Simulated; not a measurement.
# Ca7F16, r2SCAN: a self-consistent calculation at fixed positions

Program: an electronic-structure code (development build), plane waves with its own PAW datasets. The cell is a crystal's, with a point defect. It was generated, and needn't be a real material.

## Input

Lengths are in Å, energies in eV and positions fractional. Keys for the starting density, mixing and convergence are left out.

```yaml
crystal:
  lattice:
    - [0.0, 5.42391544, 5.42391544]
    - [5.42391544, 0.0, 5.42391544]
    - [5.42391544, 5.42391544, 0.0]
  atoms:
    - { symbol: Ca, position: [0.0, 0.0, 0.5] }
    - { symbol: Ca, position: [0.0, 0.5, 0.0] }
    - { symbol: Ca, position: [0.0, 0.5, 0.5] }
    - { symbol: Ca, position: [0.5, 0.0, 0.0] }
    - { symbol: Ca, position: [0.5, 0.0, 0.5] }
    - { symbol: Ca, position: [0.5, 0.5, 0.0] }
    - { symbol: Ca, position: [0.5, 0.5, 0.5] }
    - { symbol: F, position: [0.12743558, 0.12743558, 0.12743558], spin: 0.25 }
    - { symbol: F, position: [0.12743558, 0.12743558, 0.61769326], spin: 0.25 }
    - { symbol: F, position: [0.12743558, 0.61769326, 0.12743558], spin: 0.25 }
    - { symbol: F, position: [0.125, 0.625, 0.625] }
    - { symbol: F, position: [0.61769326, 0.12743558, 0.12743558], spin: 0.25 }
    - { symbol: F, position: [0.625, 0.125, 0.625] }
    - { symbol: F, position: [0.625, 0.625, 0.125] }
    - { symbol: F, position: [0.625, 0.625, 0.625] }
    - { symbol: F, position: [0.375, 0.375, 0.375] }
    - { symbol: F, position: [0.375, 0.375, 0.875] }
    - { symbol: F, position: [0.375, 0.875, 0.375] }
    - { symbol: F, position: [0.38230674, 0.87256442, 0.87256442], spin: 0.25 }
    - { symbol: F, position: [0.875, 0.375, 0.375] }
    - { symbol: F, position: [0.87256442, 0.38230674, 0.87256442], spin: 0.25 }
    - { symbol: F, position: [0.87256442, 0.87256442, 0.38230674], spin: 0.25 }
    - { symbol: F, position: [0.87256442, 0.87256442, 0.87256442], spin: 0.25 }
kpoints:
  mp_grid: { grid: [3, 3, 3], shift: [0.0, 0.0, 0.0] }
magnetization:
  spin_polarized: true
scf:
  occupations: { method: fermi_dirac }
hamiltonian:
  pseudopotentials: { kind: paw }
  xc: r2scan
basis:
  ecutwfc: 500
```

## Result

- Free energy: -25748.1815 eV per cell, -1119.4862 eV per atom (its zero depends on the PAW datasets)
- Energy extrapolated to zero smearing: -25748.0023 eV per cell
- Valence electrons: 182
- k-points at the start of the run: 4
- Spin: collinear
- Total spin moment of the cell: about 2.0 μB

Electrons near each atom are the smooth valence density's integral over a sphere (radii in Å: Ca 1.40, F 0.96). The spheres may overlap, only waves up to 11 Å⁻¹ are summed, and the values aren't ionic charges. The spin moments are the program's own, from other spheres that don't overlap.

| Atom | Electrons | Spin moment, μB |
|---|---|---|
| Ca 1 | 8.52 | 0.00 |
| Ca 2 | 8.52 | 0.00 |
| Ca 3 | 8.52 | 0.00 |
| Ca 4 | 8.52 | 0.00 |
| Ca 5 | 8.52 | 0.00 |
| Ca 6 | 8.52 | 0.00 |
| Ca 7 | 8.51 | 0.00 |
| F 8 | 6.67 | 0.21 |
| F 9 | 6.67 | 0.21 |
| F 10 | 6.67 | 0.21 |
| F 11 | 6.76 | 0.04 |
| F 12 | 6.67 | 0.21 |
| F 13 | 6.76 | 0.04 |
| F 14 | 6.76 | 0.04 |
| F 15 | 6.76 | 0.04 |
| F 16 | 6.76 | 0.04 |
| F 17 | 6.76 | 0.04 |
| F 18 | 6.76 | 0.04 |
| F 19 | 6.67 | 0.21 |
| F 20 | 6.76 | 0.04 |
| F 21 | 6.67 | 0.21 |
| F 22 | 6.67 | 0.21 |
| F 23 | 6.67 | 0.21 |

Long-wave Fourier components of the smooth valence density, as its integral over the cell times exp(-iG·r), in electrons:

| h k l | d, Å | Re | Im |
|---|---|---|---|
| 0 0 1 | 6.263 | -9.09 | 0.00 |
| 0 1 0 | 6.263 | -9.09 | 0.00 |
| 1 0 0 | 6.263 | -9.09 | 0.00 |
| 1 1 1 | 6.263 | -9.09 | 0.00 |
| 0 1 1 | 5.424 | -9.41 | 0.00 |
| 1 0 1 | 5.424 | -9.41 | 0.00 |
| 1 1 0 | 5.424 | -9.41 | 0.00 |
| 0 1 -1 | 3.835 | -6.61 | 0.00 |
| 1 0 -1 | 3.835 | -6.61 | 0.00 |
| 1 1 2 | 3.835 | -6.61 | 0.00 |
| 1 2 1 | 3.835 | -6.61 | 0.00 |
| 1 -1 0 | 3.835 | -6.61 | 0.00 |
| 2 1 1 | 3.835 | -6.61 | 0.00 |
| 0 1 2 | 3.271 | -6.08 | 0.00 |

This state isn't known to be the ground state.
